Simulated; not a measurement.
# Ca4Au4Pb2, a composed functional: a self-consistent calculation at fixed positions

Program: an electronic-structure code (development build), plane waves with its own PAW datasets. The cell is strained, with displaced atoms. It was generated, and needn't be a real material.

## Input

Lengths are in Å, energies in eV and positions fractional. Keys for the starting density, mixing and convergence are left out.

```yaml
crystal:
  lattice:
    - [8.122985, 0.062528, -0.029751]
    - [0.062528, 8.011785, -0.04066]
    - [-0.014159, -0.019351, 3.834752]
  atoms:
    - { symbol: Ca, position: [0.176312, 0.673627, 0.477567] }
    - { symbol: Ca, position: [0.331926, 0.170669, 0.512729] }
    - { symbol: Ca, position: [0.82833, 0.32847, 0.502036] }
    - { symbol: Ca, position: [0.67899, 0.824278, 0.508513] }
    - { symbol: Au, position: [0.629951, 0.115067, 0.988962] }
    - { symbol: Au, position: [0.874215, 0.61461, 0.984249] }
    - { symbol: Au, position: [0.372679, 0.875524, 0.971847] }
    - { symbol: Au, position: [0.125422, 0.385894, 0.006916] }
    - { symbol: Pb, position: [0.994475, 0.00106, 0.028582] }
    - { symbol: Pb, position: [0.507948, 0.504903, 0.0192] }
kpoints:
  mp_grid: { grid: [1, 1, 3], shift: [0, 0, 0] }
magnetization:
  spin_polarized: false
scf:
  occupations: { method: fermi_dirac, width: 0.0205 }
hamiltonian:
  pseudopotentials: { kind: paw }
  xc:
    exchange: pbe
    correlation: pbe
    exx: { coeff: 0.493, omega: 0.148 }
basis:
  ecutwfc: 420
```

## Result

The hybrid ran on the mesh above. Its free energy and density were then corrected to a 3×3×5 mesh, by adding the change that a PBE run showed between the two meshes.

- Free energy: -83729.2791 eV per cell, -8372.9279 eV per atom (its zero depends on the PAW datasets)
- Valence electrons: 144
- k-points at the start of the run: 2
- Spin: not polarised

Electrons near each atom are the smooth valence density's integral over a sphere (radii in Å: Ca 1.40, Au 1.40, Pb 1.40). The spheres may overlap, only waves up to 11 Å⁻¹ are summed, and the values aren't ionic charges.

| Atom | Electrons |
|---|---|
| Ca 1 | 8.40 |
| Ca 2 | 8.38 |
| Ca 3 | 8.40 |
| Ca 4 | 8.41 |
| Au 5 | 17.93 |
| Au 6 | 17.96 |
| Au 7 | 17.93 |
| Au 8 | 17.94 |
| Pb 9 | 11.99 |
| Pb 10 | 12.00 |

Long-wave Fourier components of the smooth valence density, as its integral over the cell times exp(-iG·r), in electrons:

| h k l | d, Å | Re | Im |
|---|---|---|---|
| 1 0 0 | 8.122 | 0.45 | 1.46 |
| 0 1 0 | 8.011 | -0.87 | 1.30 |
| 1 1 0 | 5.748 | -17.3 | -0.50 |
| 1 -1 0 | 5.660 | -19.0 | 1.17 |
| 2 0 0 | 4.061 | 1.88 | 0.49 |
| 0 2 0 | 4.005 | 9.42 | -0.74 |
| 0 0 1 | 3.834 | 48.3 | 1.50 |
| 2 1 0 | 3.645 | -18.5 | 0.68 |
| 1 2 0 | 3.615 | 21.2 | 2.44 |
| 2 -1 0 | 3.600 | 17.1 | 1.77 |
| 1 -2 0 | 3.571 | -18.3 | 0.78 |
| 1 0 -1 | 3.477 | 1.41 | 3.80 |
| 0 1 -1 | 3.472 | 0.52 | -1.49 |
| 1 0 1 | 3.458 | -0.52 | -2.19 |

This state isn't known to be the ground state.
